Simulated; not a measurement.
# CH4, PBE: a self-consistent calculation at fixed positions

Program: an electronic-structure code (development build), plane waves with its own PAW datasets. The system is an isolated atom, molecule or cluster in a periodic box.

## Input

Lengths are in Å, energies in eV and positions fractional. Keys for the starting density, mixing and convergence are left out.

```yaml
crystal:
  lattice:
    - [10.579434, 0.0, 0.0]
    - [0.0, 10.559764, 0.0]
    - [0.0, 0.0, 10.14279]
  atoms:
    - { symbol: C, position: [0.485994153, 0.493910951, 0.481404072], spin: 1.0 }
    - { symbol: H, position: [0.438742511, 0.42290736, 0.421978881], spin: 0.0 }
    - { symbol: H, position: [0.573264381, 0.516462094, 0.437196608], spin: 0.0 }
    - { symbol: H, position: [0.426735619, 0.57709264, 0.486301176], spin: 0.0 }
    - { symbol: H, position: [0.500295278, 0.459053645, 0.578021119], spin: 0.0 }
kpoints:
  mp_grid: { grid: [1, 1, 1], shift: [0.0, 0.0, 0.0] }
magnetization:
  spin_polarized: true
scf:
  occupations: { method: fermi_dirac }
hamiltonian:
  pseudopotentials: { kind: paw }
  xc: pbe
basis:
  ecutwfc: 420
total_charge: -1
```

## Result

- Free energy: -317.1574 eV per cell, -63.4315 eV per atom (its zero depends on the PAW datasets)
- Energy extrapolated to zero smearing: -317.0881 eV per cell
- Valence electrons: 9
- k-points at the start of the run: 1
- Spin: collinear, with every site's spin moment under 0.01 μB

Electrons near each atom are the smooth valence density's integral over a sphere (radii in Å: C 1.06, H 0.66). The spheres may overlap, only waves up to 11 Å⁻¹ are summed, and the values aren't ionic charges.

| Atom | Electrons |
|---|---|
| C 1 | 4.70 |
| H 2 | 0.88 |
| H 3 | 0.92 |
| H 4 | 0.88 |
| H 5 | 0.91 |

Long-wave Fourier components of the smooth valence density, as its integral over the cell times exp(-iG·r), in electrons:

| h k l | d, Å | Re | Im |
|---|---|---|---|
| 1 0 0 | 10.579 | -7.41 | -0.70 |
| 0 1 0 | 10.560 | -7.43 | -0.29 |
| 0 0 1 | 10.143 | -7.34 | -0.90 |
| 1 1 0 | 7.474 | 6.87 | 0.89 |
| 1 -1 0 | 7.474 | 6.92 | 0.29 |
| 1 0 1 | 7.322 | 6.73 | 1.44 |
| 1 0 -1 | 7.322 | 6.89 | -0.13 |
| 0 1 1 | 7.315 | 6.79 | 1.03 |
| 0 1 -1 | 7.315 | 6.87 | -0.60 |
| 1 1 1 | 6.017 | -6.26 | -1.44 |
| 1 1 -1 | 6.017 | -6.42 | -0.13 |
| 1 -1 1 | 6.017 | -6.32 | -1.12 |
| 1 -1 -1 | 6.017 | -6.38 | 0.46 |
| 2 0 0 | 5.290 | 5.90 | 1.19 |

This state isn't known to be the ground state.
